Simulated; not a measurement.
# Nb5Pd4P4, PBE: a self-consistent calculation at fixed positions

Program: an electronic-structure code (development build), plane waves with its own PAW datasets. The cell is strained, with displaced atoms. It was generated, and needn't be a real material.

## Input

Lengths are in Å, energies in eV and positions fractional. Keys for the starting density, mixing and convergence are left out.

```yaml
crystal:
  lattice:
    - [-0.007152, 0.009038, 3.634808]
    - [5.127194, -5.144311, 1.794467]
    - [5.14824, 5.158205, -1.814731]
  atoms:
    - { symbol: Nb, position: [0.988588, 0.980551, 0.000193] }
    - { symbol: Nb, position: [0.358279, 0.948509, 0.713751] }
    - { symbol: Nb, position: [0.3446, 0.315109, 0.934938] }
    - { symbol: Nb, position: [0.62983, 0.06706, 0.305439] }
    - { symbol: Nb, position: [0.654828, 0.707112, 0.054603] }
    - { symbol: Pd, position: [0.077804, 0.295329, 0.507537] }
    - { symbol: Pd, position: [0.407201, 0.489631, 0.291381] }
    - { symbol: Pd, position: [0.898175, 0.682275, 0.475748] }
    - { symbol: Pd, position: [0.587579, 0.533569, 0.707908] }
    - { symbol: P, position: [0.247679, 0.807779, 0.315] }
    - { symbol: P, position: [0.028457, 0.714025, 0.813576] }
    - { symbol: P, position: [0.790542, 0.174481, 0.726577] }
    - { symbol: P, position: [0.936977, 0.314987, 0.19241] }
kpoints:
  mp_grid: { grid: [5, 3, 3], shift: [0.5, 0.5, 0.0] }
magnetization:
  spin_polarized: false
scf:
  occupations: { method: fermi_dirac }
  lower_state_search: "off"
hamiltonian:
  pseudopotentials: { kind: paw }
  xc: pbe
basis:
  ecutwfc: 420
```

## Result

- Free energy: -53683.5827 eV per cell, -4129.5064 eV per atom (its zero depends on the PAW datasets)
- Energy extrapolated to zero smearing: -53683.4873 eV per cell
- Valence electrons: 157
- k-points at the start of the run: 23
- Spin: not polarised

Electrons near each atom are the smooth valence density's integral over a sphere (radii in Å: Nb 1.40, Pd 1.40, P 1.39). The spheres may overlap, only waves up to 11 Å⁻¹ are summed, and the values aren't ionic charges.

| Atom | Electrons |
|---|---|
| Nb 1 | 11.87 |
| Nb 2 | 11.61 |
| Nb 3 | 11.40 |
| Nb 4 | 11.35 |
| Nb 5 | 11.55 |
| Pd 6 | 17.62 |
| Pd 7 | 17.83 |
| Pd 8 | 17.72 |
| Pd 9 | 17.65 |
| P 10 | 5.24 |
| P 11 | 5.42 |
| P 12 | 5.22 |
| P 13 | 5.27 |

Long-wave Fourier components of the smooth valence density, as its integral over the cell times exp(-iG·r), in electrons:

| h k l | d, Å | Re | Im |
|---|---|---|---|
| 0 0 1 | 7.288 | -14.4 | -0.41 |
| 0 1 0 | 7.269 | -18.3 | 2.90 |
| 0 1 -1 | 5.156 | 16.9 | 0.22 |
| 0 1 1 | 5.138 | 14.2 | 4.38 |
| 0 0 2 | 3.644 | 1.86 | 6.33 |
| 0 2 0 | 3.634 | 5.50 | -3.56 |
| 1 0 0 | 3.433 | -6.22 | 1.87 |
| 1 0 -1 | 3.431 | -12.8 | 0.03 |
| 1 1 -1 | 3.423 | -7.02 | 4.46 |
| 1 1 0 | 3.422 | -3.19 | -2.18 |
| 0 1 -2 | 3.262 | -0.23 | 0.27 |
| 0 2 -1 | 3.257 | 8.46 | 6.51 |
| 0 1 2 | 3.253 | 9.59 | -0.55 |
| 0 2 1 | 3.248 | 2.57 | 8.31 |

This state isn't known to be the ground state.
